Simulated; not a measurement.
# S4Si2, HSE06: a self-consistent calculation at fixed positions

Program: an electronic-structure code (development build), plane waves with its own PAW datasets. The cell is strained, with displaced atoms. It was generated, and needn't be a real material.

## Input

Lengths are in Å, energies in eV and positions fractional. Keys for the starting density, mixing and convergence are left out.

```yaml
crystal:
  lattice:
    - [0.00272, 5.294135, 0.033854]
    - [5.302059, 0.00272, 0.005218]
    - [2.648193, 2.6212, -4.212933]
  atoms:
    - { symbol: S, position: [0.358185, 0.36014, 0.751953] }
    - { symbol: S, position: [0.614307, 0.125823, 0.25149] }
    - { symbol: S, position: [0.847758, 0.884413, 0.778972] }
    - { symbol: S, position: [0.087595, 0.626404, 0.227215] }
    - { symbol: Si, position: [0.979857, 0.014187, 0.003159] }
    - { symbol: Si, position: [0.756242, 0.263582, 0.490038] }
kpoints:
  mp_grid: { grid: [2, 2, 3], shift: [0, 0, 0] }
magnetization:
  spin_polarized: false
scf:
  occupations: { method: fermi_dirac }
hamiltonian:
  pseudopotentials: { kind: paw }
  xc: hse06
basis:
  ecutwfc: 420
```

## Result

The hybrid ran on the mesh above. Its free energy and density were then corrected to a 4×4×4 mesh, by adding the change that a PBE run showed between the two meshes.

- Free energy: -4886.2458 eV per cell, -814.3743 eV per atom (its zero depends on the PAW datasets)
- Valence electrons: 32
- k-points at the start of the run: 8
- Spin: not polarised

Electrons near each atom are the smooth valence density's integral over a sphere (radii in Å: S 1.32, Si 1.40). The spheres may overlap, only waves up to 11 Å⁻¹ are summed, and the values aren't ionic charges.

| Atom | Electrons |
|---|---|
| S 1 | 5.55 |
| S 2 | 5.54 |
| S 3 | 5.60 |
| S 4 | 5.70 |
| Si 5 | 4.40 |
| Si 6 | 4.21 |

Long-wave Fourier components of the smooth valence density, as its integral over the cell times exp(-iG·r), in electrons:

| h k l | d, Å | Re | Im |
|---|---|---|---|
| 1 0 0 | 4.514 | 2.36 | 3.08 |
| 0 1 0 | 4.497 | 2.36 | -2.68 |
| 0 1 1 | 4.489 | 2.70 | 3.11 |
| 1 0 1 | 4.463 | 3.54 | -2.19 |
| 0 0 1 | 4.232 | 1.30 | -0.16 |
| 1 1 1 | 3.748 | -0.18 | 1.20 |
| 1 -1 0 | 3.744 | -0.03 | 0.04 |
| 1 1 0 | 2.821 | 0.25 | 9.33 |
| 1 -1 -1 | 2.815 | 3.09 | -9.08 |
| 1 -1 1 | 2.794 | 0.50 | 9.41 |
| 1 1 2 | 2.791 | 2.64 | -8.85 |
| 0 2 1 | 2.651 | -6.83 | -0.16 |
| 2 0 1 | 2.647 | -6.48 | -1.99 |
| 1 0 -1 | 2.503 | 0.45 | 0.09 |

This state isn't known to be the ground state.
